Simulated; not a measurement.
# OsZnBa2O6, PBE +U: a self-consistent calculation at fixed positions

Program: an electronic-structure code (development build), plane waves with its own PAW datasets. The cell is a known structure type with other elements put in, at an estimated volume. It was generated, and needn't be a real material.

## Input

Lengths are in Å, energies in eV and positions fractional. Keys for the starting density, mixing and convergence are left out.

```yaml
crystal:
  lattice:
    - [0.0, 4.06579875, 4.06579875]
    - [4.06579875, 0.0, 4.06579875]
    - [4.06579875, 4.06579875, 0.0]
  atoms:
    - { symbol: Os, position: [0.0, 0.0, 0.0], spin: 2.0 }
    - { symbol: Zn, position: [0.5, 0.5, 0.5] }
    - { symbol: Ba, position: [0.25, 0.25, 0.25] }
    - { symbol: Ba, position: [0.75, 0.75, 0.75] }
    - { symbol: O, position: [0.76071138, 0.23928862, 0.23928862] }
    - { symbol: O, position: [0.23928862, 0.76071138, 0.76071138] }
    - { symbol: O, position: [0.23928862, 0.76071138, 0.23928862] }
    - { symbol: O, position: [0.76071138, 0.23928862, 0.76071138] }
    - { symbol: O, position: [0.23928862, 0.23928862, 0.76071138] }
    - { symbol: O, position: [0.76071138, 0.76071138, 0.23928862] }
kpoints:
  mp_grid: { grid: [4, 4, 4], shift: [0.0, 0.0, 0.0] }
magnetization:
  spin_polarized: true
scf:
  occupations: { method: fermi_dirac, width: 0.0158 }
hamiltonian:
  pseudopotentials: { kind: paw }
  xc: pbe
  hubbard:
    projectors: all-electron-ortho-atomic
    sites: [{ species: Os, l: d, u_eff: 3.91 }]
basis:
  ecutwfc: 420
```

## Result

- Free energy: -30007.4465 eV per cell, -3000.7446 eV per atom (its zero depends on the PAW datasets)
- Energy extrapolated to zero smearing: -30007.4460 eV per cell
- Valence electrons: 84
- k-points at the start of the run: 36 (the crystal's symmetry wasn't imposed)
- Spin: collinear
- Total spin moment of the cell: about 2.0 μB

Electrons near each atom are the smooth valence density's integral over a sphere (radii in Å: Os 1.40, Zn 1.40, Ba 1.40, O 0.95). The spheres may overlap, only waves up to 11 Å⁻¹ are summed, and the values aren't ionic charges. The spin moments are the program's own, from other spheres that don't overlap.

| Atom | Electrons | Spin moment, μB |
|---|---|---|
| Os 1 | 15.62 | 0.93 |
| Zn 2 | 11.40 | 0.00 |
| Ba 3 | 7.42 | 0.01 |
| Ba 4 | 7.42 | 0.01 |
| O 5 | 5.70 | 0.07 |
| O 6 | 5.70 | 0.07 |
| O 7 | 5.70 | 0.07 |
| O 8 | 5.70 | 0.07 |
| O 9 | 5.70 | 0.07 |
| O 10 | 5.70 | 0.07 |

Eigenvalues of the Hubbard occupation matrices (spin up; spin down):

- Os 1 5d: 0.48 0.48 0.65 0.97 0.97; 0.41 0.41 0.45 0.45 0.46

Long-wave Fourier components of the smooth valence density, as its integral over the cell times exp(-iG·r), in electrons:

| h k l | d, Å | Re | Im |
|---|---|---|---|
| 0 0 1 | 4.695 | 4.27 | 0.00 |
| 0 1 0 | 4.695 | 4.27 | 0.00 |
| 1 0 0 | 4.695 | 4.27 | 0.00 |
| 1 1 1 | 4.695 | 4.27 | 0.00 |
| 0 1 1 | 4.066 | 20.5 | 0.00 |
| 1 0 1 | 4.066 | 20.5 | 0.00 |
| 1 1 0 | 4.066 | 20.5 | 0.00 |
| 0 1 -1 | 2.875 | 14.4 | 0.00 |
| 1 0 -1 | 2.875 | 14.4 | 0.00 |
| 1 1 2 | 2.875 | 14.4 | 0.00 |
| 1 2 1 | 2.875 | 14.3 | 0.00 |
| 1 -1 0 | 2.875 | 14.3 | 0.00 |
| 2 1 1 | 2.875 | 14.3 | 0.00 |
| 0 1 2 | 2.452 | -0.96 | 0.00 |

This state isn't known to be the ground state.
